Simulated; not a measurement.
# Br2Na2As2, r2SCAN: a self-consistent calculation at fixed positions

Program: an electronic-structure code (development build), plane waves with its own PAW datasets. The cell is a known structure type with other elements put in, at an estimated volume. It was generated, and needn't be a real material.

## Input

Lengths are in Å, energies in eV and positions fractional. Keys for the starting density, mixing and convergence are left out.

```yaml
crystal:
  lattice:
    - [4.756676, 0.0, 0.0]
    - [0.0, 4.756676, 0.0]
    - [0.0, 0.0, 7.678234]
  atoms:
    - { symbol: Br, position: [0.0, 0.0, 0.0] }
    - { symbol: Br, position: [0.5, 0.5, 0.0] }
    - { symbol: Na, position: [0.5, 0.0, 0.6539] }
    - { symbol: Na, position: [0.0, 0.5, 0.3461] }
    - { symbol: As, position: [0.5, 0.0, 0.2234] }
    - { symbol: As, position: [0.0, 0.5, 0.7766] }
kpoints:
  mp_grid: { grid: [4, 4, 3], shift: [0.5, 0.5, 0.5] }
magnetization:
  spin_polarized: false
scf:
  occupations: { method: fermi_dirac, width: 0.0621 }
  lower_state_search: "off"
hamiltonian:
  pseudopotentials: { kind: paw }
  xc: r2scan
basis:
  ecutwfc: 500
```

## Result

- Free energy: -18290.4593 eV per cell, -3048.4099 eV per atom (its zero depends on the PAW datasets)
- Energy extrapolated to zero smearing: -18290.4080 eV per cell
- Valence electrons: 62
- k-points at the start of the run: 6
- Spin: not polarised

Electrons near each atom are the smooth valence density's integral over a sphere (radii in Å: Br 1.40, Na 1.40, As 1.40). The spheres may overlap, only waves up to 11 Å⁻¹ are summed, and the values aren't ionic charges.

| Atom | Electrons |
|---|---|
| Br 1 | 6.00 |
| Br 2 | 6.00 |
| Na 3 | 8.14 |
| Na 4 | 8.14 |
| As 5 | 13.63 |
| As 6 | 13.63 |

Long-wave Fourier components of the smooth valence density, as its integral over the cell times exp(-iG·r), in electrons:

| h k l | d, Å | Re | Im |
|---|---|---|---|
| 0 0 1 | 7.678 | 7.38 | 0.00 |
| 0 1 1 | 4.044 | 0.00 | -11.1 |
| 0 1 -1 | 4.044 | 0.00 | 11.1 |
| 1 0 1 | 4.044 | 0.00 | 11.1 |
| 1 0 -1 | 4.044 | 0.00 | -11.1 |
| 0 0 2 | 3.839 | -18.6 | 0.00 |
| 1 1 0 | 3.364 | -28.3 | 0.00 |
| 1 -1 0 | 3.364 | -28.3 | 0.00 |
| 1 1 1 | 3.081 | 10.2 | 0.00 |
| 1 1 -1 | 3.081 | 10.2 | 0.00 |
| 1 -1 1 | 3.081 | 10.2 | 0.00 |
| 1 -1 -1 | 3.081 | 10.2 | 0.00 |
| 0 1 2 | 2.987 | 0.00 | -18.8 |
| 0 1 -2 | 2.987 | 0.00 | 18.8 |

This state isn't known to be the ground state.
